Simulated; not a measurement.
# TbRh2As2, r2SCAN: a self-consistent calculation at fixed positions

Program: an electronic-structure code (development build), plane waves with its own PAW datasets. The cell is a known structure type with other elements put in, at an estimated volume. It was generated, and needn't be a real material.

## Input

Lengths are in Å, energies in eV and positions fractional. Keys for the starting density, mixing and convergence are left out.

```yaml
crystal:
  lattice:
    - [0.0, 4.235056, 0.0]
    - [4.235056, 0.0, 0.0]
    - [2.117528, 2.117528, -5.22814]
  atoms:
    - { symbol: Tb, position: [0.0, 0.0, 0.0] }
    - { symbol: Rh, position: [0.75, 0.25, 0.5] }
    - { symbol: Rh, position: [0.25, 0.75, 0.5] }
    - { symbol: As, position: [0.38, 0.38, 0.24] }
    - { symbol: As, position: [0.62, 0.62, 0.76] }
kpoints:
  mp_grid: { grid: [5, 5, 4], shift: [0.0, 0.0, 0.5] }
magnetization:
  spin_polarized: false
scf:
  occupations: { method: fermi_dirac }
  lower_state_search: standard
hamiltonian:
  pseudopotentials: { kind: paw }
  xc: r2scan
basis:
  ecutwfc: 500
```

## Result

- Free energy: -32515.5713 eV per cell, -6503.1143 eV per atom (its zero depends on the PAW datasets)
- Energy extrapolated to zero smearing: -32515.4556 eV per cell
- Valence electrons: 83
- k-points at the start of the run: 50 (the crystal's symmetry wasn't imposed)
- Spin: not polarised

Electrons near each atom are the smooth valence density's integral over a sphere (radii in Å: Tb 1.40, Rh 1.40, As 1.40). The spheres may overlap, only waves up to 11 Å⁻¹ are summed, and the values aren't ionic charges.

| Atom | Electrons |
|---|---|
| Tb 1 | 16.72 |
| Rh 2 | 16.36 |
| Rh 3 | 16.36 |
| As 4 | 14.37 |
| As 5 | 14.37 |

Long-wave Fourier components of the smooth valence density, as its integral over the cell times exp(-iG·r), in electrons:

| h k l | d, Å | Re | Im |
|---|---|---|---|
| 0 0 1 | 5.228 | -11.7 | 0.00 |
| 0 1 0 | 3.925 | -3.20 | 0.00 |
| 0 1 1 | 3.925 | -3.20 | 0.00 |
| 1 0 0 | 3.925 | -3.20 | 0.00 |
| 1 0 1 | 3.925 | -3.20 | 0.00 |
| 1 1 1 | 2.995 | 10.1 | 0.00 |
| 1 -1 0 | 2.995 | 10.1 | 0.00 |
| 0 1 2 | 2.691 | 22.4 | 0.00 |
| 0 1 -1 | 2.691 | 22.4 | 0.00 |
| 1 0 2 | 2.691 | 22.4 | 0.00 |
| 1 0 -1 | 2.691 | 22.4 | 0.00 |
| 0 0 2 | 2.614 | 11.0 | 0.00 |
| 1 1 0 | 2.599 | 30.2 | 0.00 |
| 1 1 2 | 2.599 | 30.2 | 0.00 |

This state isn't known to be the ground state.
